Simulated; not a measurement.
# S4Ba4SiCaO4Li2, PBE: a self-consistent calculation at fixed positions

Program: an electronic-structure code (development build), plane waves with its own PAW datasets. The cell is a stack of two films. It was generated, and needn't be a real material.

## Input

Lengths are in Å, energies in eV and positions fractional. Keys for the starting density, mixing and convergence are left out.

```yaml
crystal:
  lattice:
    - [4.603342, -0.014577, 0.013354]
    - [-0.21251, -4.590583, -0.002575]
    - [0.047472, 0.006829, 16.313279]
  atoms:
    - { symbol: S, position: [0.144419, 0.367129, 0.092121] }
    - { symbol: S, position: [0.61638, 0.813533, 0.268229] }
    - { symbol: S, position: [0.114322, 0.348843, 0.450271] }
    - { symbol: S, position: [0.612431, 0.859718, 0.628828] }
    - { symbol: Ba, position: [0.593532, 0.866992, 0.09365] }
    - { symbol: Ba, position: [0.141203, 0.345197, 0.272513] }
    - { symbol: Ba, position: [0.634902, 0.865267, 0.449802] }
    - { symbol: Ba, position: [0.116465, 0.385325, 0.632898] }
    - { symbol: Si, position: [0.668616, 0.706311, 0.921541] }
    - { symbol: Ca, position: [0.149615, 0.233403, 0.9269] }
    - { symbol: O, position: [0.332674, 0.362607, 0.784115] }
    - { symbol: O, position: [0.683473, 0.40091, 0.94085] }
    - { symbol: O, position: [0.79631, 0.865434, 0.838847] }
    - { symbol: O, position: [0.316491, 0.788479, 0.920085] }
    - { symbol: Li, position: [0.17173, 0.736721, 0.813136] }
    - { symbol: Li, position: [0.675859, 0.22118, 0.809049] }
kpoints:
  mp_grid: { grid: [4, 4, 2], shift: [0.0, 0.5, 0.5] }
magnetization:
  spin_polarized: false
scf:
  occupations: { method: fermi_dirac }
  lower_state_search: "off"
hamiltonian:
  pseudopotentials: { kind: paw }
  xc: pbe
basis:
  ecutwfc: 420
```

## Result

- Free energy: -32559.1883 eV per cell, -2034.9493 eV per atom (its zero depends on the PAW datasets)
- Energy extrapolated to zero smearing: -32559.1321 eV per cell
- Valence electrons: 108
- k-points at the start of the run: 16
- Spin: not polarised

Electrons near each atom are the smooth valence density's integral over a sphere (radii in Å: S 1.32, Ba 1.40, Si 1.40, Ca 1.40, O 0.95, Li 1.40). The spheres may overlap, only waves up to 11 Å⁻¹ are summed, and the values aren't ionic charges.

| Atom | Electrons |
|---|---|
| S 1 | 5.38 |
| S 2 | 5.37 |
| S 3 | 5.37 |
| S 4 | 5.27 |
| Ba 5 | 7.42 |
| Ba 6 | 7.42 |
| Ba 7 | 7.40 |
| Ba 8 | 7.38 |
| Si 9 | 7.00 |
| Ca 10 | 8.61 |
| O 11 | 5.57 |
| O 12 | 5.94 |
| O 13 | 5.78 |
| O 14 | 5.79 |
| Li 15 | 3.63 |
| Li 16 | 3.76 |

Long-wave Fourier components of the smooth valence density, as its integral over the cell times exp(-iG·r), in electrons:

| h k l | d, Å | Re | Im |
|---|---|---|---|
| 0 0 1 | 16.313 | 15.1 | 10.3 |
| 0 0 2 | 8.156 | 4.97 | 15.3 |
| 0 0 3 | 5.438 | -4.25 | 12.1 |
| 1 0 0 | 4.599 | -3.61 | -5.29 |
| 0 1 0 | 4.591 | -3.66 | -2.74 |
| 1 0 1 | 4.433 | -0.43 | -2.53 |
| 0 1 -1 | 4.420 | -2.78 | 0.55 |
| 1 0 -1 | 4.420 | -4.99 | -2.46 |
| 0 1 1 | 4.418 | 1.35 | -2.97 |
| 0 0 4 | 4.078 | -8.69 | 4.77 |
| 1 0 2 | 4.016 | -0.32 | 3.30 |
| 0 1 -2 | 4.002 | 1.64 | -0.12 |
| 0 1 2 | 3.999 | 2.31 | 1.92 |
| 1 0 -2 | 3.996 | -0.61 | 2.30 |

This state isn't known to be the ground state.
